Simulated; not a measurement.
# HSiGaCa, PBE: a self-consistent calculation at fixed positions

Program: an electronic-structure code (development build), plane waves with its own PAW datasets. The cell is strained, with displaced atoms. It was generated, and needn't be a real material.

## Input

Lengths are in Å, energies in eV and positions fractional. Keys for the starting density, mixing and convergence are left out.

```yaml
crystal:
  lattice:
    - [4.104283, -0.000648, -0.036476]
    - [-2.052703, 3.57382, 0.041641]
    - [-0.042465, 0.03146, 4.900333]
  atoms:
    - { symbol: H, position: [0.634252, 0.273357, 0.920952] }
    - { symbol: Si, position: [0.334409, 0.685994, 0.448349] }
    - { symbol: Ga, position: [0.643854, 0.349095, 0.581424] }
    - { symbol: Ca, position: [0.016619, 0.989682, 0.970852] }
kpoints:
  mp_grid: { grid: [5, 5, 4], shift: [0.0, 0.5, 0.0] }
magnetization:
  spin_polarized: false
scf:
  occupations: { method: gaussian, width: 0.1553 }
  lower_state_search: "off"
hamiltonian:
  pseudopotentials: { kind: paw }
  xc: pbe
basis:
  ecutwfc: 420
```

## Result

- Free energy: -6252.8359 eV per cell, -1563.2090 eV per atom (its zero depends on the PAW datasets)
- Energy extrapolated to zero smearing: -6252.8359 eV per cell
- Valence electrons: 28
- k-points at the start of the run: 51
- Spin: not polarised

Electrons near each atom are the smooth valence density's integral over a sphere (radii in Å: H 0.66, Si 1.40, Ga 1.40, Ca 1.40). The spheres may overlap, only waves up to 11 Å⁻¹ are summed, and the values aren't ionic charges.

| Atom | Electrons |
|---|---|
| H 1 | 0.69 |
| Si 2 | 3.32 |
| Ga 3 | 12.34 |
| Ca 4 | 8.43 |

Long-wave Fourier components of the smooth valence density, as its integral over the cell times exp(-iG·r), in electrons:

| h k l | d, Å | Re | Im |
|---|---|---|---|
| 0 0 1 | 4.899 | -3.83 | 6.43 |
| 0 1 0 | 3.573 | -0.23 | -6.86 |
| 1 -1 0 | 3.559 | 1.95 | -9.84 |
| 1 0 0 | 3.559 | -1.21 | 6.23 |
| 1 -1 -1 | 2.910 | 2.69 | 5.59 |
| 0 1 1 | 2.905 | 14.2 | 3.75 |
| 1 0 -1 | 2.891 | 14.0 | -3.66 |
| 0 1 -1 | 2.869 | 5.96 | 6.66 |
| 1 0 1 | 2.867 | 6.24 | -7.18 |
| 1 -1 1 | 2.850 | 12.3 | 5.11 |
| 0 0 2 | 2.450 | 9.20 | -4.47 |
| 1 -2 0 | 2.060 | 10.7 | 1.25 |
| 1 1 0 | 2.060 | 11.3 | 0.43 |
| 2 -1 0 | 2.052 | 10.6 | 1.67 |

This state isn't known to be the ground state.
